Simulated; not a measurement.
# CrFe, revPBE with spin-orbit coupling: a self-consistent calculation at fixed positions

Program: an electronic-structure code (development build), plane waves with its own PAW datasets. The cell is a known structure type with other elements put in, at an estimated volume. It was generated, and needn't be a real material.

## Input

Lengths are in Å, energies in eV and positions fractional. Keys for the starting density, mixing and convergence are left out.

```yaml
crystal:
  lattice:
    - [3.60242389, 1.80121195, 1.80121195]
    - [1.80121195, 3.60242389, 1.80121195]
    - [1.80121195, 1.80121195, 3.60242389]
  atoms:
    - { symbol: Cr, position: [0.0, 0.0, 0.0], spin: 1.81, spin_axis: [0.76388, -0.63893, -0.09088] }
    - { symbol: Fe, position: [0.5, 0.5, 0.5], spin: 2.41, spin_axis: [-0.46952, -0.83875, -0.27577] }
kpoints:
  mp_grid: { grid: [8, 8, 8], shift: [0.0, 0.0, 0.0] }
magnetization:
  noncollinear: true
  spin_orbit: true
scf:
  occupations: { method: fermi_dirac }
hamiltonian:
  pseudopotentials: { kind: paw_fr }
  xc: revpbe
basis:
  ecutwfc: 420
```

## Result

The moments were held by a constraint that the input above leaves out: spin_locking {"lock_directions": true}.

- Free energy: -7864.7612 eV per cell, -3932.3806 eV per atom (its zero depends on the PAW datasets)
- Energy extrapolated to zero smearing: -7864.7142 eV per cell
- Valence electrons: 30
- k-points at the start of the run: 260
- Spin: spinor wavefunctions
- Total spin moment of the cell: about (-0.5, -0.9, -0.3) μB

Electrons near each atom are the smooth valence density's integral over a sphere (radii in Å: Cr 1.40, Fe 1.40). The spheres may overlap, only waves up to 11 Å⁻¹ are summed, and the values aren't ionic charges. The spin moments are the program's own, under a smooth weight round each atom that overlaps its neighbours', so an atom can show some of a neighbour's spin and they needn't add up to the total.

| Atom | Electrons | Spin moment (x, y, z), μB |
|---|---|---|
| Cr 1 | 13.84 | 0.00, -0.01, 0.00 |
| Fe 2 | 16.07 | -0.48, -0.86, -0.28 |

Long-wave Fourier components of the smooth valence density, as its integral over the cell times exp(-iG·r), in electrons:

| h k l | d, Å | Re | Im |
|---|---|---|---|
| 1 1 1 | 4.160 | -2.09 | 0.00 |
| 0 0 1 | 2.172 | -1.90 | 0.00 |
| 0 1 0 | 2.172 | -1.90 | 0.00 |
| 1 0 0 | 2.172 | -1.90 | 0.00 |
| 2 2 2 | 2.080 | 15.5 | 0.00 |
| 1 1 0 | 2.080 | 15.5 | 0.00 |
| 0 1 1 | 2.080 | 15.5 | 0.00 |
| 1 0 1 | 2.080 | 15.5 | 0.00 |
| 1 1 2 | 1.801 | 13.2 | 0.00 |
| 1 2 1 | 1.801 | 13.2 | 0.00 |
| 2 1 1 | 1.801 | 13.2 | 0.00 |
| 2 2 1 | 1.653 | -1.56 | 0.00 |
| 2 1 2 | 1.653 | -1.56 | 0.00 |
| 1 2 2 | 1.653 | -1.56 | 0.00 |
